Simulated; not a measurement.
# Te5SeCu4Ti2, a composed functional: a self-consistent calculation at fixed positions

Program: an electronic-structure code (development build), plane waves with its own PAW datasets. The cell is a crystal's, with a point defect. It was generated, and needn't be a real material.

## Input

Lengths are in Å, energies in eV and positions fractional. Keys for the starting density, mixing and convergence are left out.

```yaml
crystal:
  lattice:
    - [0.003707, 3.800034, 0.025285]
    - [9.525844, -1.890804, 0.210603]
    - [0.543255, -0.044156, -6.736788]
  atoms:
    - { symbol: Te, position: [0.432684, 0.835086, 0.876827] }
    - { symbol: Te, position: [0.566897, 0.1631, 0.130252] }
    - { symbol: Se, position: [0.088011, 0.185755, 0.692571] }
    - { symbol: Te, position: [0.951627, 0.83101, 0.339704] }
    - { symbol: Cu, position: [0.927453, 0.912448, 0.645903] }
    - { symbol: Cu, position: [0.047454, 0.09173, 0.339568] }
    - { symbol: Cu, position: [0.282585, 0.574437, 0.925673] }
    - { symbol: Cu, position: [0.696425, 0.425002, 0.055605] }
    - { symbol: Ti, position: [0.349204, 0.70411, 0.571278] }
    - { symbol: Ti, position: [0.662003, 0.294717, 0.426091] }
    - { symbol: Te, position: [0.230491, 0.500744, 0.284862] }
    - { symbol: Te, position: [0.75937, 0.4954, 0.73662] }
kpoints:
  mp_grid: { grid: [5, 2, 3], shift: [0.5, 0.5, 0.5] }
magnetization:
  spin_polarized: false
scf:
  occupations: { method: gaussian, width: 0.094 }
  lower_state_search: "off"
hamiltonian:
  pseudopotentials: { kind: paw }
  xc:
    exchange: { pbe: { weight: 1.0, kappa: 0.49, mu: 0.1342 } }
    correlation: { pbe: { weight: 1.0, beta: 0.0341 } }
basis:
  ecutwfc: 420
```

## Result

- Free energy: -71345.5076 eV per cell, -5945.4590 eV per atom (its zero depends on the PAW datasets)
- Energy extrapolated to zero smearing: -71345.5075 eV per cell
- Valence electrons: 196
- k-points at the start of the run: 15
- Spin: not polarised

Electrons near each atom are the smooth valence density's integral over a sphere (radii in Å: Te 1.40, Se 1.40, Cu 1.40, Ti 1.40). The spheres may overlap, only waves up to 11 Å⁻¹ are summed, and the values aren't ionic charges.

| Atom | Electrons |
|---|---|
| Te 1 | 14.34 |
| Te 2 | 14.39 |
| Se 3 | 14.94 |
| Te 4 | 14.40 |
| Cu 5 | 18.97 |
| Cu 6 | 18.91 |
| Cu 7 | 19.14 |
| Cu 8 | 19.15 |
| Ti 9 | 11.11 |
| Ti 10 | 10.98 |
| Te 11 | 14.37 |
| Te 12 | 14.49 |

Long-wave Fourier components of the smooth valence density, as its integral over the cell times exp(-iG·r), in electrons:

| h k l | d, Å | Re | Im |
|---|---|---|---|
| 0 1 0 | 9.515 | -9.23 | -1.72 |
| 0 0 1 | 6.747 | -3.97 | 2.50 |
| 0 1 1 | 5.658 | -56.1 | -5.36 |
| 0 1 -1 | 5.361 | -8.08 | 0.96 |
| 0 2 0 | 4.757 | 15.6 | 1.03 |
| 0 2 1 | 3.997 | 10.3 | -3.28 |
| 0 2 -1 | 3.788 | 25.5 | -0.44 |
| 1 0 0 | 3.728 | 14.3 | -1.00 |
| 1 -1 0 | 3.724 | 11.3 | 2.39 |
| 0 0 2 | 3.374 | -13.4 | 5.95 |
| 1 -1 -1 | 3.294 | -19.0 | -4.58 |
| 1 0 -1 | 3.266 | -39.9 | 0.62 |
| 1 1 0 | 3.264 | 49.4 | 0.53 |
| 1 0 1 | 3.261 | -34.9 | -0.61 |

This state isn't known to be the ground state.
